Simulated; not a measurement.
# Sn4O12Ba4, PBE +U: a self-consistent calculation at fixed positions

Program: an electronic-structure code (development build), plane waves with its own PAW datasets. The cell is a crystal's, with a point defect. It was generated, and needn't be a real material.

## Input

Lengths are in Å, energies in eV and positions fractional. Keys for the starting density, mixing and convergence are left out.

```yaml
crystal:
  lattice:
    - [4.15167941, 4.15167941, 0.0]
    - [-4.15167941, 4.15167941, 0.0]
    - [0.0, 0.0, 8.30335883]
  atoms:
    - { symbol: Sn, position: [0.0, 0.0, 0.0] }
    - { symbol: Sn, position: [0.0, 0.0, 0.5] }
    - { symbol: Sn, position: [0.5, 0.5, 0.008108209] }
    - { symbol: Sn, position: [0.5, 0.5, 0.491891791] }
    - { symbol: O, position: [0.25, 0.75, 0.0] }
    - { symbol: O, position: [0.25, 0.75, 0.5] }
    - { symbol: O, position: [0.75, 0.25, 0.0] }
    - { symbol: O, position: [0.75, 0.25, 0.5] }
    - { symbol: O, position: [0.25, 0.25, 0.0] }
    - { symbol: O, position: [0.25, 0.25, 0.5] }
    - { symbol: O, position: [0.75, 0.75, 0.0] }
    - { symbol: O, position: [0.75, 0.75, 0.5] }
    - { symbol: O, position: [0.0, 0.0, 0.25] }
    - { symbol: O, position: [0.0, 0.0, 0.75] }
    - { symbol: O, position: [0.5, 0.5, 0.25] }
    - { symbol: O, position: [0.5, 0.5, 0.75], spin: 1.0 }
    - { symbol: Ba, position: [0.5, 0.0, 0.25] }
    - { symbol: Ba, position: [0.5, 0.0, 0.75] }
    - { symbol: Ba, position: [0.0, 0.5, 0.25] }
    - { symbol: Ba, position: [0.0, 0.5, 0.75] }
kpoints:
  mp_grid: { grid: [3, 3, 2], shift: [0.5, 0.5, 0.5] }
magnetization:
  spin_polarized: true
scf:
  occupations: { method: fermi_dirac, width: 0.0229 }
hamiltonian:
  pseudopotentials: { kind: paw }
  xc: pbe
  hubbard:
    projectors: all-electron-ortho-atomic
    sites: [{ species: O, l: p, u_eff: 5.39 }]
basis:
  ecutwfc: 420
total_charge: 1
```

## Result

- Free energy: -54706.6407 eV per cell, -2735.3320 eV per atom (its zero depends on the PAW datasets)
- Energy extrapolated to zero smearing: -54706.6407 eV per cell
- Valence electrons: 167
- k-points at the start of the run: 9 (the crystal's symmetry wasn't imposed)
- Spin: collinear
- Total spin moment of the cell: about 1.0 μB

Electrons near each atom are the smooth valence density's integral over a sphere (radii in Å: Sn 1.40, O 0.95, Ba 1.40). The spheres may overlap, only waves up to 11 Å⁻¹ are summed, and the values aren't ionic charges. The spin moments are the program's own, from other spheres that don't overlap.

| Atom | Electrons | Spin moment, μB |
|---|---|---|
| Sn 1 | 12.53 | 0.00 |
| Sn 2 | 12.53 | 0.00 |
| Sn 3 | 12.57 | 0.00 |
| Sn 4 | 12.57 | 0.00 |
| O 5 | 5.76 | 0.00 |
| O 6 | 5.76 | 0.00 |
| O 7 | 5.76 | 0.00 |
| O 8 | 5.76 | 0.00 |
| O 9 | 5.76 | 0.02 |
| O 10 | 5.76 | 0.02 |
| O 11 | 5.76 | 0.02 |
| O 12 | 5.76 | 0.02 |
| O 13 | 5.76 | 0.01 |
| O 14 | 5.77 | 0.00 |
| O 15 | 5.82 | 0.00 |
| O 16 | 5.51 | 0.79 |
| Ba 17 | 7.34 | 0.00 |
| Ba 18 | 7.34 | 0.01 |
| Ba 19 | 7.34 | 0.00 |
| Ba 20 | 7.34 | 0.01 |

Long-wave Fourier components of the smooth valence density, as its integral over the cell times exp(-iG·r), in electrons:

| h k l | d, Å | Re | Im |
|---|---|---|---|
| 0 0 1 | 8.303 | 0.00 | -1.50 |
| 0 1 0 | 5.871 | 0.28 | 0.00 |
| 1 0 0 | 5.871 | 0.28 | 0.00 |
| 0 1 1 | 4.794 | 0.00 | 1.38 |
| 0 1 -1 | 4.794 | 0.00 | -1.38 |
| 1 0 1 | 4.794 | 0.00 | 1.38 |
| 1 0 -1 | 4.794 | 0.00 | -1.38 |
| 0 0 2 | 4.152 | 39.5 | 0.00 |
| 1 1 0 | 4.152 | 39.0 | 0.00 |
| 1 -1 0 | 4.152 | 38.8 | 0.00 |
| 1 1 1 | 3.713 | 0.00 | -1.12 |
| 1 1 -1 | 3.713 | 0.00 | 1.12 |
| 1 -1 1 | 3.713 | 0.00 | -1.24 |
| 1 -1 -1 | 3.713 | 0.00 | 1.24 |

This state isn't known to be the ground state.
